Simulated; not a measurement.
# Nb2Cu3Se2O2, PBE +U: a self-consistent calculation at fixed positions

Program: an electronic-structure code (development build), plane waves with its own PAW datasets. The cell is a known structure type with other elements put in, then strained and with its atoms displaced. It was generated, and needn't be a real material.

## Input

Lengths are in Å, energies in eV and positions fractional. Keys for the starting density, mixing and convergence are left out.

```yaml
crystal:
  lattice:
    - [0.019056, 3.72447, -0.017639]
    - [3.724561, 0.019056, 0.021829]
    - [1.821085, 1.91275, -8.510309]
  atoms:
    - { symbol: Nb, position: [0.608525, 0.58855, 0.813644], spin: 1.0 }
    - { symbol: Nb, position: [0.401137, 0.411187, 0.183391], spin: -1.0 }
    - { symbol: Cu, position: [0.006387, 0.98961, 0.997541], spin: 1.0 }
    - { symbol: Se, position: [0.173306, 0.168016, 0.660952] }
    - { symbol: Se, position: [0.83006, 0.823742, 0.341015] }
    - { symbol: Cu, position: [0.233168, 0.749823, 0.502071], spin: -1.0 }
    - { symbol: Cu, position: [0.751219, 0.256304, 0.497115], spin: 1.0 }
    - { symbol: O, position: [0.998525, 0.492325, 0.999098] }
    - { symbol: O, position: [0.499573, 0.995864, 0.001127] }
kpoints:
  mp_grid: { grid: [5, 5, 2], shift: [0.0, 0.5, 0.0] }
magnetization:
  spin_polarized: true
scf:
  occupations: { method: gaussian, width: 0.1065 }
hamiltonian:
  pseudopotentials: { kind: paw }
  xc: pbe
  hubbard:
    projectors: all-electron-ortho-atomic
    sites:
      - { species: Cu, l: d, u_eff: 2.12 }
      - { species: Nb, l: d, u_eff: 1.57 }
basis:
  ecutwfc: 420
```

## Result

- Free energy: -41044.5420 eV per cell, -4560.5047 eV per atom (its zero depends on the PAW datasets)
- Energy extrapolated to zero smearing: -41044.5356 eV per cell
- Valence electrons: 127
- k-points at the start of the run: 26
- Spin: collinear
- Total spin moment of the cell: about 0.2 μB

Electrons near each atom are the smooth valence density's integral over a sphere (radii in Å: Nb 1.40, Cu 1.40, Se 1.40, O 0.95). The spheres may overlap, only waves up to 11 Å⁻¹ are summed, and the values aren't ionic charges. The spin moments are the program's own, from other spheres that don't overlap.

| Atom | Electrons | Spin moment, μB |
|---|---|---|
| Nb 1 | 11.12 | 1.45 |
| Nb 2 | 11.09 | -1.34 |
| Cu 3 | 19.96 | 0.00 |
| Se 4 | 15.51 | -0.01 |
| Se 5 | 15.54 | 0.00 |
| Cu 6 | 19.25 | 0.00 |
| Cu 7 | 19.25 | 0.00 |
| O 8 | 5.72 | 0.00 |
| O 9 | 5.72 | 0.00 |

Long-wave Fourier components of the smooth valence density, as its integral over the cell times exp(-iG·r), in electrons:

| h k l | d, Å | Re | Im |
|---|---|---|---|
| 0 0 1 | 8.512 | -13.5 | 0.38 |
| 0 0 2 | 4.256 | 36.2 | 0.58 |
| 0 1 0 | 3.647 | 12.7 | 1.23 |
| 1 0 1 | 3.646 | 12.2 | -0.26 |
| 1 0 0 | 3.631 | 16.1 | -0.21 |
| 0 1 1 | 3.629 | 14.5 | 1.20 |
| 0 1 -1 | 3.131 | -4.33 | -0.04 |
| 1 0 2 | 3.127 | -5.33 | 0.52 |
| 1 0 -1 | 3.100 | -6.19 | -0.96 |
| 0 1 2 | 3.097 | -4.45 | 0.93 |
| 0 0 3 | 2.837 | 2.97 | -0.33 |
| 1 1 1 | 2.647 | 9.84 | -0.77 |
| 1 -1 0 | 2.620 | 9.55 | -4.14 |
| 1 1 0 | 2.529 | 25.4 | 0.53 |

This state isn't known to be the ground state.
